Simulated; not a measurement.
# S8Pd2P2Na2, a composed functional: a self-consistent calculation at fixed positions

Program: an electronic-structure code (development build), plane waves with its own PAW datasets. The cell matches entry 1532618 of the Crystallography Open Database, at 0.976 times its volume per atom.

## Input

Lengths are in Å, energies in eV and positions fractional. Keys for the starting density, mixing and convergence are left out.

```yaml
crystal:
  lattice:
    - [0.0, 7.249451, 0.0]
    - [7.249451, 0.0, 0.0]
    - [3.624726, 3.624726, -6.066904]
  atoms:
    - { symbol: S, position: [0.29176, 0.491, 0.71724] }
    - { symbol: S, position: [0.491, 0.991, 0.71724] }
    - { symbol: S, position: [0.991, 0.79176, 0.71724] }
    - { symbol: S, position: [0.79176, 0.29176, 0.71724] }
    - { symbol: S, position: [0.20824, 0.70824, 0.28276] }
    - { symbol: S, position: [0.009, 0.20824, 0.28276] }
    - { symbol: S, position: [0.509, 0.009, 0.28276] }
    - { symbol: S, position: [0.70824, 0.509, 0.28276] }
    - { symbol: Pd, position: [0.0, 0.5, 0.0] }
    - { symbol: Pd, position: [0.5, 0.0, 0.0] }
    - { symbol: P, position: [0.25, 0.75, 0.5] }
    - { symbol: P, position: [0.75, 0.25, 0.5] }
    - { symbol: Na, position: [0.25, 0.25, 0.5] }
    - { symbol: Na, position: [0.75, 0.75, 0.5] }
kpoints:
  mp_grid: { grid: [3, 3, 3], shift: [0.0, 0.0, 0.5] }
magnetization:
  spin_polarized: false
scf:
  occupations: { method: cold, width: 0.0154 }
  lower_state_search: "off"
hamiltonian:
  pseudopotentials: { kind: paw }
  xc: { exchange: { pbe: 0.1, b88: 0.9 }, correlation: lda }
basis:
  ecutwfc: 420
```

## Result

- Free energy: -26011.7200 eV per cell, -1857.9800 eV per atom (its zero depends on the PAW datasets)
- Energy extrapolated to zero smearing: -26011.7200 eV per cell
- Valence electrons: 112
- k-points at the start of the run: 6
- Spin: not polarised

Electrons near each atom are the smooth valence density's integral over a sphere (radii in Å: S 1.32, Pd 1.40, P 1.39, Na 1.40). The spheres may overlap, only waves up to 11 Å⁻¹ are summed, and the values aren't ionic charges.

| Atom | Electrons |
|---|---|
| S 1 | 5.59 |
| S 2 | 5.59 |
| S 3 | 5.59 |
| S 4 | 5.59 |
| S 5 | 5.59 |
| S 6 | 5.59 |
| S 7 | 5.59 |
| S 8 | 5.59 |
| Pd 9 | 17.60 |
| Pd 10 | 17.60 |
| P 11 | 5.75 |
| P 12 | 5.75 |
| Na 13 | 8.18 |
| Na 14 | 8.18 |

Long-wave Fourier components of the smooth valence density, as the integral over the cell of the density times exp(-iG·r), in electrons:

| h k l | d, Å | Re | Im |
|---|---|---|---|
| 0 0 1 | 6.067 | 0.26 | 0.00 |
| 1 1 1 | 5.126 | -34.2 | 0.00 |
| 1 -1 0 | 5.126 | -34.2 | 0.00 |
| 1 1 2 | 3.916 | -34.8 | 0.00 |
| 1 1 0 | 3.916 | -34.8 | 0.00 |
| 1 -1 1 | 3.916 | -34.8 | 0.00 |
| 1 -1 -1 | 3.916 | -34.8 | 0.00 |
| 0 2 1 | 3.625 | 36.8 | 0.00 |
| 2 0 1 | 3.625 | 36.8 | 0.00 |
| 1 -2 -1 | 3.132 | -10.9 | 0.00 |
| 2 -1 0 | 3.132 | 10.9 | 0.00 |
| 1 2 1 | 3.132 | 10.9 | 0.00 |
| 1 2 2 | 3.132 | 10.9 | 0.00 |
| 1 -2 0 | 3.132 | -10.9 | 0.00 |

This state isn't known to be the ground state.
